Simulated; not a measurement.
# Sb2Cd2Br2S4, a composed functional: a self-consistent calculation at fixed positions

Program: an electronic-structure code (development build), plane waves with its own PAW datasets. The cell is a known structure type with other elements put in, at an estimated volume, with no exact symmetry. It was generated, and needn't be a real material.

## Input

Lengths are in Å, energies in eV and positions fractional. Keys for the starting density, mixing and convergence are left out.

```yaml
crystal:
  lattice:
    - [0.00229489, 4.00519194, 0.01662126]
    - [6.57611458, -1.99881892, -0.01228365]
    - [0.1962133, -0.04073282, -9.81459672]
  atoms:
    - { symbol: Sb, position: [0.282302, 0.582964, 0.306226] }
    - { symbol: Sb, position: [0.69723, 0.426072, 0.68813] }
    - { symbol: Cd, position: [0.979789, 0.998674, 0.999634] }
    - { symbol: Cd, position: [0.010923, 0.000387, 0.501932] }
    - { symbol: Br, position: [0.368866, 0.725275, 0.922512] }
    - { symbol: Br, position: [0.619314, 0.274966, 0.072408] }
    - { symbol: S, position: [0.361939, 0.705369, 0.551619] }
    - { symbol: S, position: [0.657364, 0.293221, 0.446598] }
    - { symbol: S, position: [0.90724, 0.825165, 0.256615] }
    - { symbol: S, position: [0.080817, 0.178859, 0.738817] }
kpoints:
  mp_grid: { grid: [5, 3, 2], shift: [0.5, 0.5, 0.5] }
magnetization:
  spin_polarized: false
scf:
  occupations: { method: fermi_dirac }
  lower_state_search: "off"
hamiltonian:
  pseudopotentials: { kind: paw }
  xc:
    exchange: { pbe: { weight: 1.0, kappa: 0.666, mu: 0.1292 } }
    correlation: pbe
basis:
  ecutwfc: 420
```

## Result

- Free energy: -38163.1504 eV per cell, -3816.3150 eV per atom (its zero depends on the PAW datasets)
- Energy extrapolated to zero smearing: -38163.1504 eV per cell
- Valence electrons: 108
- k-points at the start of the run: 15
- Spin: not polarised

Electrons near each atom are the smooth valence density's integral over a sphere (radii in Å: Sb 1.40, Cd 1.40, Br 1.40, S 1.32). The spheres may overlap, only waves up to 11 Å⁻¹ are summed, and the values aren't ionic charges.

| Atom | Electrons |
|---|---|
| Sb 1 | 12.87 |
| Sb 2 | 12.87 |
| Cd 3 | 18.56 |
| Cd 4 | 18.59 |
| Br 5 | 6.02 |
| Br 6 | 6.02 |
| S 7 | 5.21 |
| S 8 | 5.21 |
| S 9 | 5.26 |
| S 10 | 5.26 |

Long-wave Fourier components of the smooth valence density, as the integral over the cell of the density times exp(-iG·r), in electrons:

| h k l | d, Å | Re | Im |
|---|---|---|---|
| 0 0 1 | 9.814 | -9.78 | 0.21 |
| 0 1 0 | 6.576 | 13.2 | 0.66 |
| 0 1 1 | 5.516 | 19.9 | 0.16 |
| 0 1 -1 | 5.412 | -2.85 | 0.24 |
| 0 0 2 | 4.907 | 20.6 | -0.92 |
| 0 1 2 | 3.972 | 29.3 | -0.42 |
| 0 1 -2 | 3.894 | 48.6 | -0.94 |
| 1 0 0 | 3.833 | 21.2 | 0.82 |
| 1 -1 0 | 3.830 | 22.9 | 0.77 |
| 1 -1 -1 | 3.585 | -8.92 | 1.00 |
| 1 0 -1 | 3.572 | 10.8 | 3.22 |
| 1 0 1 | 3.568 | -9.71 | 1.54 |
| 1 -1 1 | 3.551 | 11.0 | 4.35 |
| 0 2 0 | 3.288 | 23.7 | -0.37 |

This state isn't known to be the ground state.
